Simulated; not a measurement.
# Mo2Al2Si2, LDA: a self-consistent calculation at fixed positions

Program: an electronic-structure code (development build), plane waves with its own PAW datasets. The cell is a known structure type with other elements put in, then strained and with its atoms displaced. It was generated, and needn't be a real material.

## Input

Lengths are in Å, energies in eV and positions fractional. Keys for the starting density, mixing and convergence are left out.

```yaml
crystal:
  lattice:
    - [3.474384, 0.036591, 0.038582]
    - [1.657565, -7.379231, 0.063301]
    - [-0.037315, 0.01956, -3.111958]
  atoms:
    - { symbol: Mo, position: [0.41867, 0.179439, 0.742476], spin: 2, spin_axis: [0.16319, -0.49732, 0.85208] }
    - { symbol: Mo, position: [0.569264, 0.816018, 0.268926], spin: 2, spin_axis: [0.81126, -0.5057, 0.29347] }
    - { symbol: Al, position: [0.20006, 0.601529, 0.739718] }
    - { symbol: Al, position: [0.80869, 0.395724, 0.255693] }
    - { symbol: Si, position: [0.976556, 0.065186, 0.262709] }
    - { symbol: Si, position: [0.038943, 0.929936, 0.752068] }
kpoints:
  mp_grid: { grid: [5, 3, 6], shift: [0.0, 0.5, 0.5] }
magnetization:
  noncollinear: true
  spin_orbit: false
scf:
  occupations: { method: fermi_dirac }
hamiltonian:
  pseudopotentials: { kind: paw }
  xc: lda
basis:
  ecutwfc: 420
```

## Result

- Free energy: -11925.1495 eV per cell, -1987.5249 eV per atom (its zero depends on the PAW datasets)
- Energy extrapolated to zero smearing: -11925.0877 eV per cell
- Valence electrons: 42
- k-points at the start of the run: 45
- Spin: spinor wavefunctions, with every site's spin moment under 0.01 μB

Electrons near each atom are the smooth valence density's integral over a sphere (radii in Å: Mo 1.40, Al 1.40, Si 1.40). The spheres may overlap, only waves up to 11 Å⁻¹ are summed, and the values aren't ionic charges.

| Atom | Electrons |
|---|---|
| Mo 1 | 13.14 |
| Mo 2 | 13.15 |
| Al 3 | 2.33 |
| Al 4 | 2.31 |
| Si 5 | 5.34 |
| Si 6 | 5.35 |

Long-wave Fourier components of the smooth valence density, as its integral over the cell times exp(-iG·r), in electrons:

| h k l | d, Å | Re | Im |
|---|---|---|---|
| 0 1 0 | 7.396 | 12.7 | 0.21 |
| 0 2 0 | 3.698 | -9.26 | -0.27 |
| 1 0 0 | 3.397 | -12.0 | -0.79 |
| 1 1 0 | 3.365 | -10.1 | -0.85 |
| 0 0 1 | 3.111 | -1.55 | 0.05 |
| 0 1 -1 | 2.881 | -12.7 | -0.66 |
| 1 -1 0 | 2.869 | 1.66 | -0.07 |
| 0 1 1 | 2.855 | 11.5 | -0.26 |
| 1 2 0 | 2.811 | 4.45 | 0.21 |
| 0 3 0 | 2.465 | -11.2 | -0.48 |
| 0 2 -1 | 2.396 | -7.72 | -0.47 |
| 0 2 1 | 2.366 | 8.78 | -0.05 |
| 1 0 -1 | 2.317 | -4.45 | -0.31 |
| 1 1 -1 | 2.314 | 7.75 | 0.67 |

This state isn't known to be the ground state.
